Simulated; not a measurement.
# SiSr, PBE: a self-consistent calculation at fixed positions

Program: an electronic-structure code (development build), plane waves with its own PAW datasets. The cell is a known structure type with other elements put in, at an estimated volume. It was generated, and needn't be a real material.

## Input

Lengths are in Å, energies in eV and positions fractional. Keys for the starting density, mixing and convergence are left out.

```yaml
crystal:
  lattice:
    - [0.0, 2.821435, 2.821435]
    - [2.821435, 0.0, 2.821435]
    - [2.821435, 2.821435, 0.0]
  atoms:
    - { symbol: Si, position: [0.5, 0.5, 0.5] }
    - { symbol: Sr, position: [0.0, 0.0, 0.0] }
kpoints:
  mp_grid: { grid: [6, 6, 6], shift: [0.0, 0.0, 0.0] }
magnetization:
  spin_polarized: false
scf:
  occupations: { method: fermi_dirac, width: 0.0743 }
  lower_state_search: "off"
hamiltonian:
  pseudopotentials: { kind: paw }
  xc: pbe
basis:
  ecutwfc: 420
```

## Result

- Free energy: -4178.3075 eV per cell, -2089.1537 eV per atom (its zero depends on the PAW datasets)
- Energy extrapolated to zero smearing: -4178.2745 eV per cell
- Valence electrons: 14
- k-points at the start of the run: 16
- Spin: not polarised

Electrons near each atom are the smooth valence density's integral over a sphere (radii in Å: Si 1.40, Sr 1.40). The spheres may overlap, only waves up to 11 Å⁻¹ are summed, and the values aren't ionic charges.

| Atom | Electrons |
|---|---|
| Si 1 | 3.25 |
| Sr 2 | 8.36 |

Long-wave Fourier components of the smooth valence density, as its integral over the cell times exp(-iG·r), in electrons:

| h k l | d, Å | Re | Im |
|---|---|---|---|
| 0 0 1 | 3.258 | 3.78 | 0.00 |
| 0 1 0 | 3.258 | 3.78 | 0.00 |
| 1 0 0 | 3.258 | 3.78 | 0.00 |
| 1 1 1 | 3.258 | 3.78 | 0.00 |
| 0 1 1 | 2.821 | 5.15 | 0.00 |
| 1 0 1 | 2.821 | 5.15 | 0.00 |
| 1 1 0 | 2.821 | 5.15 | 0.00 |
| 0 1 -1 | 1.995 | 2.34 | 0.00 |
| 1 0 -1 | 1.995 | 2.34 | 0.00 |
| 1 1 2 | 1.995 | 2.34 | 0.00 |
| 1 2 1 | 1.995 | 2.34 | 0.00 |
| 1 -1 0 | 1.995 | 2.34 | 0.00 |
| 2 1 1 | 1.995 | 2.34 | 0.00 |
| 0 1 2 | 1.701 | 1.56 | 0.00 |

This state isn't known to be the ground state.
